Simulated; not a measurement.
# CoO2H2, PBE0: a self-consistent calculation at fixed positions

Program: an electronic-structure code (development build), plane waves with its own PAW datasets. The cell matches entry 1548810 of the Crystallography Open Database, at 1.043 times its volume per atom.

## Input

Lengths are in Å, energies in eV and positions fractional. Keys for the starting density, mixing and convergence are left out.

```yaml
crystal:
  lattice:
    - [3.230691, 0.0, 0.0]
    - [-1.615346, 2.797864, 0.0]
    - [0.0, 0.0, 4.718269]
  atoms:
    - { symbol: Co, position: [0.0, 0.0, 0.0], spin: 3.0 }
    - { symbol: O, position: [0.3333, 0.6667, 0.2246] }
    - { symbol: O, position: [0.6667, 0.3333, 0.7754] }
    - { symbol: H, position: [0.3333, 0.6667, 0.429] }
    - { symbol: H, position: [0.6667, 0.3333, 0.571] }
kpoints:
  mp_grid: { grid: [6, 6, 4], shift: [0, 0, 0] }
magnetization:
  spin_polarized: true
scf:
  occupations: { method: fermi_dirac }
hamiltonian:
  pseudopotentials: { kind: paw }
  xc: pbe0
basis:
  ecutwfc: 420
```

## Result

- Free energy: -6291.8144 eV per cell, -1258.3629 eV per atom (its zero depends on the PAW datasets)
- Energy extrapolated to zero smearing: -6291.8144 eV per cell
- Valence electrons: 31
- k-points at the start of the run: 47
- Spin: collinear
- Total spin moment of the cell: about 3.0 μB

Electrons near each atom are the smooth valence density's integral over a sphere (radii in Å: Co 1.39, O 0.95, H 0.66). The spheres may overlap, only waves up to 11 Å⁻¹ are summed, and the values aren't ionic charges. The spin moments are the program's own, from other spheres that don't overlap.

| Atom | Electrons | Spin moment, μB |
|---|---|---|
| Co 1 | 16.17 | 2.67 |
| O 2 | 5.89 | 0.04 |
| O 3 | 5.89 | 0.04 |
| H 4 | 1.06 | 0.00 |
| H 5 | 1.06 | 0.00 |

Long-wave Fourier components of the smooth valence density, as its integral over the cell times exp(-iG·r), in electrons:

| h k l | d, Å | Re | Im |
|---|---|---|---|
| 0 0 1 | 4.718 | 15.1 | 0.00 |
| 1 0 0 | 2.798 | 7.27 | 0.00 |
| 0 1 0 | 2.798 | 7.23 | 0.00 |
| 1 -1 0 | 2.798 | 7.23 | 0.00 |
| 0 1 1 | 2.407 | 17.6 | 0.00 |
| 0 1 -1 | 2.407 | 3.94 | 0.00 |
| 1 0 1 | 2.407 | 4.01 | 0.00 |
| 1 0 -1 | 2.407 | 17.6 | 0.00 |
| 1 -1 1 | 2.407 | 17.6 | 0.00 |
| 1 -1 -1 | 2.407 | 3.94 | 0.00 |
| 0 0 2 | 2.359 | 4.10 | 0.00 |
| 1 0 2 | 1.804 | 10.2 | 0.00 |
| 1 0 -2 | 1.804 | 12.0 | 0.00 |
| 0 1 2 | 1.804 | 12.1 | 0.00 |

This state isn't known to be the ground state. A hybrid can settle in a wrong state on a partly filled d or f shell, so these values are doubtful.
